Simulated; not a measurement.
# Ba2CdSb2F2, a composed functional: a self-consistent calculation at fixed positions

Program: an electronic-structure code (development build), plane waves with its own PAW datasets. The cell is a crystal's, with a point defect. It was generated, and needn't be a real material.

## Input

Lengths are in Å, energies in eV and positions fractional. Keys for the starting density, mixing and convergence are left out.

```yaml
crystal:
  lattice:
    - [4.488019, 0.014468, 0.025449]
    - [0.014468, 4.588798, 0.033518]
    - [0.05413, 0.071292, 9.714543]
  atoms:
    - { symbol: Ba, position: [0.283621, 0.235894, 0.351957] }
    - { symbol: Ba, position: [0.828207, 0.691043, 0.642798] }
    - { symbol: Cd, position: [0.245369, 0.752417, 0.977996] }
    - { symbol: Sb, position: [0.272709, 0.244713, 0.828391] }
    - { symbol: Sb, position: [0.758173, 0.73392, 0.165232] }
    - { symbol: F, position: [0.24194, 0.700667, 0.508335] }
    - { symbol: F, position: [0.729806, 0.236219, 0.498759] }
kpoints:
  mp_grid: { grid: [4, 4, 2], shift: [0.5, 0.0, 0.0] }
magnetization:
  spin_polarized: false
scf:
  occupations: { method: fermi_dirac, width: 0.0245 }
  lower_state_search: "off"
hamiltonian:
  pseudopotentials: { kind: paw }
  xc: { exchange: r2scan, correlation: pbe }
basis:
  ecutwfc: 500
```

## Result

- Free energy: -34820.4081 eV per cell, -4974.3440 eV per atom (its zero depends on the PAW datasets)
- Energy extrapolated to zero smearing: -34820.4027 eV per cell
- Valence electrons: 84
- k-points at the start of the run: 16
- Spin: not polarised

Electrons near each atom are the smooth valence density's integral over a sphere (radii in Å: Ba 1.40, Cd 1.40, Sb 1.40, F 0.96). The spheres may overlap, only waves up to 11 Å⁻¹ are summed, and the values aren't ionic charges.

| Atom | Electrons |
|---|---|
| Ba 1 | 7.35 |
| Ba 2 | 7.41 |
| Cd 3 | 18.80 |
| Sb 4 | 13.13 |
| Sb 5 | 13.06 |
| F 6 | 6.78 |
| F 7 | 6.75 |

Long-wave Fourier components of the smooth valence density, as its integral over the cell times exp(-iG·r), in electrons:

| h k l | d, Å | Re | Im |
|---|---|---|---|
| 0 0 1 | 9.713 | 8.39 | 3.03 |
| 0 0 2 | 4.857 | 13.6 | 3.36 |
| 0 1 0 | 4.588 | -3.58 | 15.8 |
| 1 0 0 | 4.488 | 0.48 | -16.8 |
| 0 1 1 | 4.172 | 10.7 | 15.9 |
| 0 1 -1 | 4.126 | -6.39 | 17.2 |
| 1 0 1 | 4.091 | 13.6 | -14.0 |
| 1 0 -1 | 4.057 | -14.3 | -16.1 |
| 0 1 2 | 3.360 | 20.4 | 17.7 |
| 1 0 2 | 3.314 | 27.0 | -16.9 |
| 0 1 -2 | 3.311 | -21.1 | 11.3 |
| 1 0 -2 | 3.278 | -26.2 | -8.61 |
| 0 0 3 | 3.238 | -10.0 | 5.69 |
| 1 1 0 | 3.218 | -1.27 | 4.94 |

This state isn't known to be the ground state.
